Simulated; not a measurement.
# O2Te4In2, PBEsol: a self-consistent calculation at fixed positions

Program: an electronic-structure code (development build), plane waves with its own PAW datasets. The cell is a known structure type with other elements put in, at an estimated volume. It was generated, and needn't be a real material.

## Input

Lengths are in Å, energies in eV and positions fractional. Keys for the starting density, mixing and convergence are left out.

```yaml
crystal:
  lattice:
    - [0.0, 6.116877, 0.0]
    - [6.116877, 0.0, 0.0]
    - [3.058438, 3.058438, -6.119852]
  atoms:
    - { symbol: O, position: [0.0, 0.0, 0.0] }
    - { symbol: O, position: [0.75, 0.25, 0.5] }
    - { symbol: Te, position: [0.375, 0.35, 0.75] }
    - { symbol: Te, position: [0.65, 0.125, 0.25] }
    - { symbol: Te, position: [0.875, 0.9, 0.75] }
    - { symbol: Te, position: [0.1, 0.625, 0.25] }
    - { symbol: In, position: [0.5, 0.5, 0.0] }
    - { symbol: In, position: [0.25, 0.75, 0.5] }
kpoints:
  mp_grid: { grid: [4, 4, 3], shift: [0.5, 0.5, 0.5] }
magnetization:
  spin_polarized: false
scf:
  occupations: { method: fermi_dirac }
  lower_state_search: "off"
hamiltonian:
  pseudopotentials: { kind: paw }
  xc: pbesol
basis:
  ecutwfc: 420
```

## Result

- Free energy: -39772.1366 eV per cell, -4971.5171 eV per atom (its zero depends on the PAW datasets)
- Energy extrapolated to zero smearing: -39772.0720 eV per cell
- Valence electrons: 102
- k-points at the start of the run: 16
- Spin: not polarised

Electrons near each atom are the smooth valence density's integral over a sphere (radii in Å: O 0.95, Te 1.40, In 1.40). The spheres may overlap, only waves up to 11 Å⁻¹ are summed, and the values aren't ionic charges.

| Atom | Electrons |
|---|---|
| O 1 | 5.34 |
| O 2 | 5.34 |
| Te 3 | 13.97 |
| Te 4 | 13.97 |
| Te 5 | 13.97 |
| Te 6 | 13.97 |
| In 7 | 11.58 |
| In 8 | 11.58 |

Long-wave Fourier components of the smooth valence density, as its integral over the cell times exp(-iG·r), in electrons:

| h k l | d, Å | Re | Im |
|---|---|---|---|
| 0 1 0 | 5.472 | -2.22 | 2.22 |
| 0 1 1 | 5.472 | -2.22 | -2.22 |
| 1 0 0 | 5.472 | -2.22 | -2.22 |
| 1 0 1 | 5.472 | -2.22 | 2.22 |
| 1 1 0 | 3.532 | 26.8 | 41.9 |
| 1 1 2 | 3.532 | 26.8 | -41.9 |
| 1 -1 1 | 3.532 | 26.8 | 41.9 |
| 1 -1 -1 | 3.532 | 26.8 | -41.9 |
| 0 1 2 | 3.394 | -5.87 | 5.87 |
| 1 0 2 | 3.394 | -5.87 | -5.87 |
| 0 1 -1 | 3.394 | -5.87 | -5.87 |
| 1 0 -1 | 3.394 | -5.87 | 5.87 |
| 0 0 2 | 3.060 | -13.9 | 0.00 |
| 0 2 1 | 3.058 | -12.8 | 0.00 |

This state isn't known to be the ground state.
